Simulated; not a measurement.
# AuZr3, PBE: a self-consistent calculation at fixed positions

Program: an electronic-structure code (development build), plane waves with its own PAW datasets. The cell is a known structure type with other elements put in, at an estimated volume. It was generated, and needn't be a real material.

## Input

Lengths are in Å, energies in eV and positions fractional. Keys for the starting density, mixing and convergence are left out.

```yaml
crystal:
  lattice:
    - [4.487721, 0.0, 0.0]
    - [0.0, 4.487721, 0.0]
    - [0.0, 0.0, 3.917664]
  atoms:
    - { symbol: Au, position: [0.0, 0.0, 0.0] }
    - { symbol: Zr, position: [0.5, 0.5, 0.0] }
    - { symbol: Zr, position: [0.0, 0.5, 0.5] }
    - { symbol: Zr, position: [0.5, 0.0, 0.5] }
kpoints:
  mp_grid: { grid: [4, 4, 5], shift: [0.5, 0.5, 0.5] }
magnetization:
  spin_polarized: false
scf:
  occupations: { method: methfessel_paxton, width: 0.0207 }
  lower_state_search: "off"
hamiltonian:
  pseudopotentials: { kind: paw }
  xc: pbe
basis:
  ecutwfc: 420
```

## Result

- Free energy: -25701.7059 eV per cell, -6425.4265 eV per atom (its zero depends on the PAW datasets)
- Energy extrapolated to zero smearing: -25701.7057 eV per cell
- Valence electrons: 55
- k-points at the start of the run: 9
- Spin: not polarised

Electrons near each atom are the smooth valence density's integral over a sphere (radii in Å: Au 1.40, Zr 1.40). The spheres may overlap, only waves up to 11 Å⁻¹ are summed, and the values aren't ionic charges.

| Atom | Electrons |
|---|---|
| Au 1 | 18.01 |
| Zr 2 | 10.28 |
| Zr 3 | 10.19 |
| Zr 4 | 10.19 |

Long-wave Fourier components of the smooth valence density, as its integral over the cell times exp(-iG·r), in electrons:

| h k l | d, Å | Re | Im |
|---|---|---|---|
| 0 1 0 | 4.488 | 6.58 | 0.00 |
| 1 0 0 | 4.488 | 6.58 | 0.00 |
| 0 0 1 | 3.918 | 6.45 | 0.00 |
| 1 1 0 | 3.173 | 6.00 | 0.00 |
| 1 -1 0 | 3.173 | 6.00 | 0.00 |
| 0 1 1 | 2.951 | 5.75 | 0.00 |
| 0 1 -1 | 2.951 | 5.75 | 0.00 |
| 1 0 1 | 2.951 | 5.75 | 0.00 |
| 1 0 -1 | 2.951 | 5.75 | 0.00 |
| 1 1 1 | 2.466 | 23.1 | 0.00 |
| 1 1 -1 | 2.466 | 23.1 | 0.00 |
| 1 -1 1 | 2.466 | 23.1 | 0.00 |
| 1 -1 -1 | 2.466 | 23.1 | 0.00 |
| 0 2 0 | 2.244 | 20.1 | 0.00 |

This state isn't known to be the ground state.
